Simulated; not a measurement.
# AgO2Fe, r2SCAN: a self-consistent calculation at fixed positions

Program: an electronic-structure code (development build), plane waves with its own PAW datasets. The cell is strained, with displaced atoms. It was generated, and needn't be a real material.

## Input

Lengths are in Å, energies in eV and positions fractional. Keys for the starting density, mixing and convergence are left out.

```yaml
crystal:
  lattice:
    - [2.960346, 0.001111, 0.033323]
    - [-1.479211, 2.574131, -0.017252]
    - [-1.411908, 0.856279, 5.978826]
  atoms:
    - { symbol: Ag, position: [0.977975, 0.983474, 0.982551] }
    - { symbol: O, position: [0.112981, 0.894119, 0.333824] }
    - { symbol: O, position: [0.872522, 0.095079, 0.665576] }
    - { symbol: Fe, position: [0.516408, 0.513463, 0.490453] }
kpoints:
  mp_grid: { grid: [7, 7, 3], shift: [0.0, 0.5, 0.5] }
magnetization:
  spin_polarized: true
scf:
  occupations: { method: fermi_dirac }
hamiltonian:
  pseudopotentials: { kind: paw }
  xc: r2scan
basis:
  ecutwfc: 500
```

## Result

- Free energy: -13225.8207 eV per cell, -3306.4552 eV per atom (its zero depends on the PAW datasets)
- Energy extrapolated to zero smearing: -13225.8165 eV per cell
- Valence electrons: 47
- k-points at the start of the run: 74
- Spin: collinear
- Total spin moment of the cell: about 5.0 μB

Electrons near each atom are the smooth valence density's integral over a sphere (radii in Å: Ag 1.40, O 0.95, Fe 1.40). The spheres may overlap, only waves up to 11 Å⁻¹ are summed, and the values aren't ionic charges. The spin moments are the program's own, from other spheres that don't overlap.

| Atom | Electrons | Spin moment, μB |
|---|---|---|
| Ag 1 | 18.36 | 0.04 |
| O 2 | 5.81 | 0.33 |
| O 3 | 5.84 | 0.31 |
| Fe 4 | 16.16 | 3.82 |

Long-wave Fourier components of the smooth valence density, as the integral over the cell of the density times exp(-iG·r), in electrons:

| h k l | d, Å | Re | Im |
|---|---|---|---|
| 0 0 1 | 5.995 | -3.13 | 0.99 |
| 0 0 2 | 2.997 | 19.1 | 4.08 |
| 0 1 0 | 2.549 | 7.29 | 2.22 |
| 1 0 0 | 2.548 | 6.62 | 2.83 |
| 1 -1 -1 | 2.533 | 6.85 | 0.03 |
| 1 -1 0 | 2.480 | 22.1 | 0.20 |
| 0 1 1 | 2.475 | 21.2 | 2.04 |
| 1 0 -1 | 2.456 | 22.1 | -1.22 |
| 1 0 1 | 2.248 | 11.9 | 1.65 |
| 0 1 -1 | 2.235 | 12.3 | -1.59 |
| 1 -1 -2 | 2.209 | 11.9 | -3.06 |
| 1 -1 1 | 2.108 | -6.02 | 0.84 |
| 0 1 2 | 2.093 | -6.15 | 2.30 |
| 1 0 -2 | 2.071 | -5.76 | 0.95 |

This state isn't known to be the ground state.
